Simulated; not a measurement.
# PbS, r2SCAN: a self-consistent calculation at fixed positions

Program: an electronic-structure code (development build), plane waves with its own PAW datasets. The cell is a known structure type with other elements put in, at an estimated volume. It was generated, and needn't be a real material.

## Input

Lengths are in Å, energies in eV and positions fractional. Keys for the starting density, mixing and convergence are left out.

```yaml
crystal:
  lattice:
    - [0.0, 3.264738, 3.264738]
    - [3.264738, 0.0, 3.264738]
    - [3.264738, 3.264738, 0.0]
  atoms:
    - { symbol: Pb, position: [0.0, 0.0, 0.0] }
    - { symbol: S, position: [0.25, 0.25, 0.25] }
kpoints:
  mp_grid: { grid: [5, 5, 5], shift: [0.0, 0.0, 0.0] }
magnetization:
  spin_polarized: false
scf:
  occupations: { method: fermi_dirac, width: 0.0574 }
  lower_state_search: "off"
hamiltonian:
  pseudopotentials: { kind: paw }
  xc: r2scan
basis:
  ecutwfc: 500
```

## Result

- Free energy: -12827.4950 eV per cell, -6413.7475 eV per atom (its zero depends on the PAW datasets)
- Energy extrapolated to zero smearing: -12827.4950 eV per cell
- Valence electrons: 20
- k-points at the start of the run: 10
- Spin: not polarised

Electrons near each atom are the smooth valence density's integral over a sphere (radii in Å: Pb 1.40, S 1.32). The spheres may overlap, only waves up to 11 Å⁻¹ are summed, and the values aren't ionic charges.

| Atom | Electrons |
|---|---|
| Pb 1 | 11.87 |
| S 2 | 5.27 |

Long-wave Fourier components of the smooth valence density, as its integral over the cell times exp(-iG·r), in electrons:

| h k l | d, Å | Re | Im |
|---|---|---|---|
| 0 0 1 | 3.770 | 9.06 | -3.71 |
| 0 1 0 | 3.770 | 9.06 | -3.71 |
| 1 0 0 | 3.770 | 9.06 | -3.71 |
| 1 1 1 | 3.770 | 9.06 | 3.71 |
| 0 1 1 | 3.265 | 5.09 | 0.00 |
| 1 0 1 | 3.265 | 5.09 | 0.00 |
| 1 1 0 | 3.265 | 5.09 | 0.00 |
| 0 1 -1 | 2.308 | 6.82 | 0.00 |
| 1 0 -1 | 2.308 | 6.82 | 0.00 |
| 1 1 2 | 2.308 | 6.82 | 0.00 |
| 1 -1 0 | 2.308 | 6.82 | 0.00 |
| 1 2 1 | 2.308 | 6.82 | 0.00 |
| 2 1 1 | 2.308 | 6.82 | 0.00 |
| 0 1 2 | 1.969 | 4.19 | 0.68 |

This state isn't known to be the ground state.
